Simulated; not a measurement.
# SnBr3, revPBE0: a self-consistent calculation at fixed positions

Program: an electronic-structure code (development build), plane waves with its own PAW datasets. The system is an isolated atom, molecule or cluster in a periodic box.

## Input

Lengths are in Å, energies in eV and positions fractional. Keys for the starting density, mixing and convergence are left out.

```yaml
crystal:
  lattice:
    - [15.403428, 0.0, 0.0]
    - [0.0, 15.403428, 0.0]
    - [0.0, 0.0, 15.403428]
  atoms:
    - { symbol: Sn, position: [0.5, 0.5, 0.5] }
    - { symbol: Br, position: [0.669973336, 0.5, 0.5] }
    - { symbol: Br, position: [0.415013332, 0.647201227, 0.5] }
    - { symbol: Br, position: [0.415013332, 0.352798773, 0.5] }
kpoints:
  mp_grid: { grid: [1, 1, 1], shift: [0, 0, 0] }
magnetization:
  spin_polarized: true
scf:
  occupations: { method: fermi_dirac }
hamiltonian:
  pseudopotentials: { kind: paw }
  xc: revpbe0
basis:
  ecutwfc: 420
```

## Result

- Free energy: -14398.8463 eV per cell, -3599.7116 eV per atom (its zero depends on the PAW datasets)
- Energy extrapolated to zero smearing: -14398.8463 eV per cell
- Valence electrons: 35
- k-points at the start of the run: 1
- Spin: collinear
- Total spin moment of the cell: about -1.0 μB

Electrons near each atom are the smooth valence density's integral over a sphere (radii in Å: Sn 1.40, Br 1.40). The spheres may overlap, only waves up to 11 Å⁻¹ are summed, and the values aren't ionic charges. The spin moments are the program's own, from other spheres that don't overlap.

| Atom | Electrons | Spin moment, μB |
|---|---|---|
| Sn 1 | 11.97 | -0.14 |
| Br 2 | 6.01 | -0.20 |
| Br 3 | 6.01 | -0.20 |
| Br 4 | 6.01 | -0.20 |

Long-wave Fourier components of the smooth valence density, as its integral over the cell times exp(-iG·r), in electrons:

| h k l | d, Å | Re | Im |
|---|---|---|---|
| 0 0 1 | 15.403 | -33.9 | 0.00 |
| 0 1 0 | 15.403 | -28.4 | 0.00 |
| 1 0 0 | 15.403 | -28.4 | -0.96 |
| 0 1 1 | 10.892 | 27.6 | 0.00 |
| 0 1 -1 | 10.892 | 27.6 | 0.00 |
| 1 0 1 | 10.892 | 27.6 | 0.93 |
| 1 0 -1 | 10.892 | 27.6 | 0.93 |
| 1 1 0 | 10.892 | 23.0 | -1.73 |
| 1 -1 0 | 10.892 | 23.0 | -1.73 |
| 1 1 1 | 8.893 | -22.4 | 1.67 |
| 1 1 -1 | 8.893 | -22.4 | 1.67 |
| 1 -1 1 | 8.893 | -22.4 | 1.67 |
| 1 -1 -1 | 8.893 | -22.4 | 1.67 |
| 0 0 2 | 7.702 | 31.0 | 0.00 |

This state isn't known to be the ground state.
